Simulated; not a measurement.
# Si2La2Ru2, r2SCANh: a self-consistent calculation at fixed positions

Program: an electronic-structure code (development build), plane waves with its own PAW datasets. The cell is strained, with displaced atoms. It was generated, and needn't be a real material.

## Input

Lengths are in Å, energies in eV and positions fractional. Keys for the starting density, mixing and convergence are left out.

```yaml
crystal:
  lattice:
    - [4.123873, 0.054171, -0.003139]
    - [0.054171, 4.221783, 0.016636]
    - [-0.005276, 0.027963, 6.990145]
  atoms:
    - { symbol: Si, position: [0.251748, 0.252292, 0.174894] }
    - { symbol: Si, position: [0.743646, 0.751438, 0.817253] }
    - { symbol: La, position: [0.266477, 0.240049, 0.67] }
    - { symbol: La, position: [0.754468, 0.765283, 0.323529] }
    - { symbol: Ru, position: [0.762214, 0.25457, 0.992054] }
    - { symbol: Ru, position: [0.230347, 0.744417, 0.989338] }
kpoints:
  mp_grid: { grid: [3, 3, 2], shift: [0, 0, 0] }
magnetization:
  spin_polarized: false
scf:
  occupations: { method: fermi_dirac, width: 0.0396 }
hamiltonian:
  pseudopotentials: { kind: paw }
  xc: r2scanh
basis:
  ecutwfc: 500
```

## Result

The hybrid ran on the mesh above. Its free energy and density were then corrected to a 5×4×3 mesh, by adding the change that an r2SCAN run showed between the two meshes.

- Free energy: -25592.2151 eV per cell, -4265.3692 eV per atom (its zero depends on the PAW datasets)
- Valence electrons: 62
- k-points at the start of the run: 10
- Spin: not polarised

Electrons near each atom are the smooth valence density's integral over a sphere (radii in Å: Si 1.40, La 1.40, Ru 1.40). The spheres may overlap, only waves up to 11 Å⁻¹ are summed, and the values aren't ionic charges.

| Atom | Electrons |
|---|---|
| Si 1 | 3.77 |
| Si 2 | 3.89 |
| La 3 | 8.30 |
| La 4 | 8.27 |
| Ru 5 | 15.50 |
| Ru 6 | 15.51 |

Long-wave Fourier components of the smooth valence density, as its integral over the cell times exp(-iG·r), in electrons:

| h k l | d, Å | Re | Im |
|---|---|---|---|
| 0 0 1 | 6.990 | 23.7 | 1.61 |
| 0 1 0 | 4.221 | 0.22 | -0.03 |
| 1 0 0 | 4.123 | 1.86 | 0.08 |
| 0 1 1 | 3.626 | 4.94 | -0.06 |
| 0 1 -1 | 3.600 | -7.12 | 0.28 |
| 1 0 -1 | 3.554 | -3.92 | 0.69 |
| 1 0 1 | 3.549 | 8.70 | -0.35 |
| 0 0 2 | 3.495 | 13.8 | 2.21 |
| 1 1 0 | 2.988 | 9.07 | 1.15 |
| 1 -1 0 | 2.912 | -9.28 | -0.69 |
| 1 1 1 | 2.752 | 20.4 | 1.28 |
| 1 1 -1 | 2.743 | 19.8 | -0.81 |
| 0 1 2 | 2.703 | -7.57 | -0.28 |
| 1 -1 -1 | 2.694 | -20.4 | 0.90 |

This state isn't known to be the ground state.
